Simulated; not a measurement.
# CoCl2, r2SCAN0: a self-consistent calculation at fixed positions

Program: an electronic-structure code (development build), plane waves with its own PAW datasets. The cell is a known structure type with other elements put in, at an estimated volume. It was generated, and needn't be a real material.

## Input

Lengths are in Å, energies in eV and positions fractional. Keys for the starting density, mixing and convergence are left out.

```yaml
crystal:
  lattice:
    - [0.0, 3.059506, 3.059506]
    - [3.059506, 0.0, 3.059506]
    - [3.059506, 3.059506, 0.0]
  atoms:
    - { symbol: Co, position: [0.0, 0.0, 0.0], spin: 3.0 }
    - { symbol: Cl, position: [0.25, 0.25, 0.25], spin: 0.0 }
    - { symbol: Cl, position: [0.75, 0.75, 0.75], spin: 0.0 }
kpoints:
  mp_grid: { grid: [3, 3, 3], shift: [0, 0, 0] }
magnetization:
  spin_polarized: true
scf:
  occupations: { method: cold, width: 0.0317 }
hamiltonian:
  pseudopotentials: { kind: paw }
  xc: r2scan0
basis:
  ecutwfc: 500
```

## Result

The hybrid ran on the mesh above. Its free energy and density were then corrected to a 5×5×5 mesh, by adding the change that an r2SCAN run showed between the two meshes.

- Free energy: -7298.9120 eV per cell, -2432.9707 eV per atom (its zero depends on the PAW datasets)
- Valence electrons: 31
- k-points at the start of the run: 4
- Spin: collinear
- Total spin moment of the cell: about 3.0 μB

Electrons near each atom are the smooth valence density's integral over a sphere (radii in Å: Co 1.39, Cl 1.28). The spheres may overlap, only waves up to 11 Å⁻¹ are summed, and the values aren't ionic charges. The spin moments are the program's own, from other spheres that don't overlap.

| Atom | Electrons | Spin moment, μB |
|---|---|---|
| Co 1 | 15.61 | 2.77 |
| Cl 2 | 6.29 | 0.11 |
| Cl 3 | 6.29 | 0.11 |

Long-wave Fourier components of the smooth valence density, as its integral over the cell times exp(-iG·r), in electrons:

| h k l | d, Å | Re | Im |
|---|---|---|---|
| 0 0 1 | 3.533 | 13.2 | 0.00 |
| 0 1 0 | 3.533 | 13.2 | 0.00 |
| 1 0 0 | 3.533 | 13.2 | 0.00 |
| 1 1 1 | 3.533 | 13.2 | 0.00 |
| 0 1 1 | 3.059 | 5.21 | 0.00 |
| 1 0 1 | 3.059 | 5.21 | 0.00 |
| 1 1 0 | 3.059 | 5.21 | 0.00 |
| 0 1 -1 | 2.163 | 13.8 | 0.00 |
| 1 0 -1 | 2.163 | 13.8 | 0.00 |
| 1 1 2 | 2.163 | 13.8 | 0.00 |
| 1 -1 0 | 2.163 | 13.8 | 0.00 |
| 1 2 1 | 2.163 | 13.8 | 0.00 |
| 2 1 1 | 2.163 | 13.8 | 0.00 |
| 1 1 -1 | 1.845 | 8.95 | 0.00 |

This state isn't known to be the ground state.
